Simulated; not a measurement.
# GaBaGeHPb2Ag2Br2O2, PBE: a self-consistent calculation at fixed positions

Program: an electronic-structure code (development build), plane waves with its own PAW datasets. The cell is a stack of two films. It was generated, and needn't be a real material.

## Input

Lengths are in Å, energies in eV and positions fractional. Keys for the starting density, mixing and convergence are left out.

```yaml
crystal:
  lattice:
    - [4.747765, 0.114095, -0.09642]
    - [-0.103081, -4.171919, 0.083898]
    - [-0.299121, -0.288081, 14.343732]
  atoms:
    - { symbol: Ga, position: [0.551575, 0.287554, 0.264396] }
    - { symbol: Ba, position: [0.016593, 0.268826, 0.052283] }
    - { symbol: Ge, position: [0.460945, 0.78782, 0.157649] }
    - { symbol: H, position: [0.922098, 0.280825, 0.266485] }
    - { symbol: Pb, position: [0.063702, 0.485492, 0.404818] }
    - { symbol: Pb, position: [0.532541, 0.997084, 0.544024] }
    - { symbol: Ag, position: [0.035192, 0.469404, 0.697946] }
    - { symbol: Ag, position: [0.537806, 0.983417, 0.901138] }
    - { symbol: Br, position: [0.021505, 0.449202, 0.845559] }
    - { symbol: Br, position: [0.528471, 0.986494, 0.730348] }
    - { symbol: O, position: [0.058134, 0.993588, 0.470129] }
    - { symbol: O, position: [0.533463, 0.490544, 0.475699] }
kpoints:
  mp_grid: { grid: [4, 4, 2], shift: [0.0, 0.5, 0.5] }
magnetization:
  spin_polarized: false
scf:
  occupations: { method: fermi_dirac }
  lower_state_search: "off"
hamiltonian:
  pseudopotentials: { kind: paw }
  xc: pbe
basis:
  ecutwfc: 420
```

## Result

- Free energy: -59734.9848 eV per cell, -4977.9154 eV per atom (its zero depends on the PAW datasets)
- Energy extrapolated to zero smearing: -59734.8880 eV per cell
- Valence electrons: 130
- k-points at the start of the run: 16
- Spin: not polarised

Electrons near each atom are the smooth valence density's integral over a sphere (radii in Å: Ga 1.40, Ba 1.40, Ge 1.40, H 0.66, Pb 1.40, Ag 1.40, Br 1.40, O 0.95). The spheres may overlap, only waves up to 11 Å⁻¹ are summed, and the values aren't ionic charges.

| Atom | Electrons |
|---|---|
| Ga 1 | 11.92 |
| Ba 2 | 7.38 |
| Ge 3 | 12.78 |
| H 4 | 0.62 |
| Pb 5 | 11.95 |
| Pb 6 | 11.98 |
| Ag 7 | 18.18 |
| Ag 8 | 17.99 |
| Br 9 | 6.47 |
| Br 10 | 6.19 |
| O 11 | 5.56 |
| O 12 | 5.55 |

Long-wave Fourier components of the smooth valence density, as its integral over the cell times exp(-iG·r), in electrons:

| h k l | d, Å | Re | Im |
|---|---|---|---|
| 0 0 1 | 14.327 | -8.57 | 6.54 |
| 0 0 2 | 7.163 | -2.10 | 4.56 |
| 0 0 3 | 4.776 | -13.9 | -0.63 |
| 1 0 0 | 4.741 | -15.8 | -1.88 |
| 1 0 -1 | 4.555 | -10.8 | -10.4 |
| 1 0 1 | 4.448 | -12.7 | 16.7 |
| 0 1 0 | 4.166 | -0.02 | -8.43 |
| 0 1 1 | 4.042 | 12.3 | 8.06 |
| 1 0 -2 | 4.028 | 1.78 | -1.17 |
| 0 1 -1 | 3.959 | 15.0 | 0.07 |
| 1 0 2 | 3.883 | -4.76 | 0.79 |
| 0 1 2 | 3.663 | 26.2 | 7.45 |
| 0 0 4 | 3.582 | 2.14 | 25.4 |
| 0 1 -2 | 3.542 | 10.7 | 2.49 |

This state isn't known to be the ground state.
